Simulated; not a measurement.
# Ir4Ho2, PBE: a self-consistent calculation at fixed positions

Program: an electronic-structure code (development build), plane waves with its own PAW datasets. The cell matches entry 1523599 of the Crystallography Open Database, at 0.967 times its volume per atom.

## Input

Lengths are in Å, energies in eV and positions fractional. Keys for the starting density, mixing and convergence are left out.

```yaml
crystal:
  lattice:
    - [0.0, 3.709982, 3.709982]
    - [3.709982, 0.0, 3.709982]
    - [3.709982, 3.709982, 0.0]
  atoms:
    - { symbol: Ir, position: [0.625, 0.625, 0.625] }
    - { symbol: Ir, position: [0.125, 0.625, 0.625] }
    - { symbol: Ir, position: [0.625, 0.625, 0.125] }
    - { symbol: Ir, position: [0.625, 0.125, 0.625] }
    - { symbol: Ho, position: [0.0, 0.0, 0.0] }
    - { symbol: Ho, position: [0.25, 0.25, 0.25] }
kpoints:
  mp_grid: { grid: [4, 4, 4], shift: [0.0, 0.0, 0.0] }
magnetization:
  spin_polarized: false
scf:
  occupations: { method: fermi_dirac }
  lower_state_search: "off"
hamiltonian:
  pseudopotentials: { kind: paw }
  xc: pbe
basis:
  ecutwfc: 420
```

## Result

- Free energy: -70379.1995 eV per cell, -11729.8666 eV per atom (its zero depends on the PAW datasets)
- Energy extrapolated to zero smearing: -70378.5223 eV per cell
- Valence electrons: 110
- k-points at the start of the run: 8
- Spin: not polarised

Electrons near each atom are the smooth valence density's integral over a sphere (radii in Å: Ir 1.40, Ho 1.40). The spheres may overlap, only waves up to 11 Å⁻¹ are summed, and the values aren't ionic charges.

| Atom | Electrons |
|---|---|
| Ir 1 | 16.26 |
| Ir 2 | 16.26 |
| Ir 3 | 16.26 |
| Ir 4 | 16.26 |
| Ho 5 | 19.12 |
| Ho 6 | 19.12 |

Long-wave Fourier components of the smooth valence density, as its integral over the cell times exp(-iG·r), in electrons:

| h k l | d, Å | Re | Im |
|---|---|---|---|
| 1 1 1 | 4.284 | -1.75 | -1.75 |
| 0 0 1 | 4.284 | -1.75 | 1.75 |
| 0 1 0 | 4.284 | -1.75 | 1.75 |
| 1 0 0 | 4.284 | -1.75 | 1.75 |
| 0 1 -1 | 2.623 | 24.4 | 0.00 |
| 1 0 -1 | 2.623 | 24.4 | 0.00 |
| 1 1 2 | 2.623 | 24.4 | 0.00 |
| 1 2 1 | 2.623 | 24.4 | 0.00 |
| 1 -1 0 | 2.623 | 24.4 | 0.00 |
| 2 1 1 | 2.623 | 24.4 | 0.00 |
| 0 2 1 | 2.237 | 20.4 | 20.4 |
| 1 2 2 | 2.237 | 20.4 | -20.4 |
| 2 0 1 | 2.237 | 20.4 | 20.4 |
| 2 1 2 | 2.237 | 20.4 | -20.4 |

This state isn't known to be the ground state.
